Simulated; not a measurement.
# Se2Ti, PBE: a self-consistent calculation at fixed positions

Program: an electronic-structure code (development build), plane waves with its own PAW datasets. The cell is a known structure type with other elements put in, at an estimated volume. It was generated, and needn't be a real material.

## Input

Lengths are in Å, energies in eV and positions fractional. Keys for the starting density, mixing and convergence are left out.

```yaml
crystal:
  lattice:
    - [3.27447252, 0.0, 0.0]
    - [-1.63723576, 2.83578042, 0.0]
    - [-1.63723576, 0.94526047, 6.4295833]
  atoms:
    - { symbol: Se, position: [0.7497, 0.2503, 0.249] }
    - { symbol: Ti, position: [0.3333, 0.6667, 0.0], spin: 1, spin_axis: [1.0, 0.0, 0.0] }
    - { symbol: Se, position: [0.5833, 0.4167, 0.75] }
kpoints:
  mp_grid: { grid: [6, 6, 3], shift: [0.0, 0.0, 0.5] }
magnetization:
  noncollinear: true
  spin_orbit: false
  spin_spiral: { q: [0.462, 0.059, 0.393] }
scf:
  occupations: { method: fermi_dirac }
hamiltonian:
  pseudopotentials: { kind: paw }
  xc: pbe
basis:
  ecutwfc: 420
```

## Result

- Free energy: -13440.4737 eV per cell, -4480.1579 eV per atom (its zero depends on the PAW datasets)
- Energy extrapolated to zero smearing: -13440.4579 eV per cell
- Valence electrons: 44
- k-points at the start of the run: 56
- Spin: spinor wavefunctions, with every site's spin moment under 0.01 μB

Electrons near each atom are the smooth valence density's integral over a sphere (radii in Å: Se 1.40, Ti 1.40). The spheres may overlap, only waves up to 11 Å⁻¹ are summed, and the values aren't ionic charges.

| Atom | Electrons |
|---|---|
| Se 1 | 15.20 |
| Ti 2 | 11.32 |
| Se 3 | 15.19 |

Long-wave Fourier components of the smooth valence density, as its integral over the cell times exp(-iG·r), in electrons:

| h k l | d, Å | Re | Im |
|---|---|---|---|
| 0 0 1 | 6.430 | 10.6 | 0.00 |
| 0 0 2 | 3.215 | -15.1 | -0.14 |
| 1 0 0 | 2.806 | -12.6 | 9.66 |
| 0 1 0 | 2.806 | -12.6 | -9.66 |
| 1 -1 -1 | 2.806 | -12.6 | -9.66 |
| 1 0 -1 | 2.721 | -8.51 | 3.07 |
| 0 1 1 | 2.721 | -8.51 | -3.07 |
| 1 -1 0 | 2.721 | -8.51 | -3.06 |
| 1 0 1 | 2.444 | 1.60 | -13.2 |
| 0 1 -1 | 2.444 | 1.60 | 13.2 |
| 1 -1 -2 | 2.444 | 1.59 | 13.2 |
| 0 1 2 | 2.285 | 4.68 | 18.1 |
| 1 0 -2 | 2.285 | 4.68 | -18.1 |
| 1 -1 1 | 2.285 | 4.68 | 18.1 |

This state isn't known to be the ground state.
